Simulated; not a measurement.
# Ti4Ni4, r2SCAN: a self-consistent calculation at fixed positions

Program: an electronic-structure code (development build), plane waves with its own PAW datasets. The cell is strained, with displaced atoms. It was generated, and needn't be a real material.

## Input

Lengths are in Å, energies in eV and positions fractional. Keys for the starting density, mixing and convergence are left out.

```yaml
crystal:
  lattice:
    - [4.629891, 0.012019, 0.022464]
    - [0.010589, 4.047759, -0.02499]
    - [-0.779105, -0.036815, 5.638475]
  atoms:
    - { symbol: Ti, position: [0.297291, 0.271573, 0.280554] }
    - { symbol: Ti, position: [0.261113, 0.248748, 0.798497] }
    - { symbol: Ti, position: [0.689399, 0.710668, 0.194396] }
    - { symbol: Ti, position: [0.696664, 0.743971, 0.752773] }
    - { symbol: Ni, position: [0.865099, 0.269914, 0.502547] }
    - { symbol: Ni, position: [0.829189, 0.219764, 0.965066] }
    - { symbol: Ni, position: [0.201984, 0.738227, 0.987791] }
    - { symbol: Ni, position: [0.149005, 0.731985, 0.523432] }
kpoints:
  mp_grid: { grid: [4, 5, 3], shift: [0.0, 0.0, 0.5] }
magnetization:
  spin_polarized: false
scf:
  occupations: { method: gaussian, width: 0.1068 }
  lower_state_search: "off"
hamiltonian:
  pseudopotentials: { kind: paw }
  xc: r2scan
basis:
  ecutwfc: 500
```

## Result

- Free energy: -33400.2607 eV per cell, -4175.0326 eV per atom (its zero depends on the PAW datasets)
- Energy extrapolated to zero smearing: -33400.2369 eV per cell
- Valence electrons: 120
- k-points at the start of the run: 31
- Spin: not polarised

Electrons near each atom are the smooth valence density's integral over a sphere (radii in Å: Ti 1.40, Ni 1.38). The spheres may overlap, only waves up to 11 Å⁻¹ are summed, and the values aren't ionic charges.

| Atom | Electrons |
|---|---|
| Ti 1 | 11.02 |
| Ti 2 | 11.40 |
| Ti 3 | 11.10 |
| Ti 4 | 11.20 |
| Ni 5 | 18.03 |
| Ni 6 | 18.17 |
| Ni 7 | 18.21 |
| Ni 8 | 18.02 |

Long-wave Fourier components of the smooth valence density, as its integral over the cell times exp(-iG·r), in electrons:

| h k l | d, Å | Re | Im |
|---|---|---|---|
| 0 0 1 | 5.642 | 4.50 | 7.91 |
| 1 0 0 | 4.589 | 22.2 | -2.85 |
| 0 1 0 | 4.048 | -5.57 | 0.07 |
| 1 0 -1 | 3.815 | -7.52 | -4.28 |
| 1 0 1 | 3.350 | -8.42 | 6.16 |
| 0 1 -1 | 3.308 | 5.23 | -0.35 |
| 0 1 1 | 3.270 | 3.82 | 5.33 |
| 1 1 0 | 3.041 | 18.2 | -3.59 |
| 1 -1 0 | 3.030 | -18.4 | 7.95 |
| 0 0 2 | 2.821 | 26.8 | 5.73 |
| 1 1 -1 | 2.792 | 2.89 | -3.47 |
| 1 -1 -1 | 2.761 | 5.09 | 9.58 |
| 1 -1 1 | 2.587 | 0.16 | -0.31 |
| 1 1 1 | 2.575 | 3.69 | 3.64 |

This state isn't known to be the ground state.
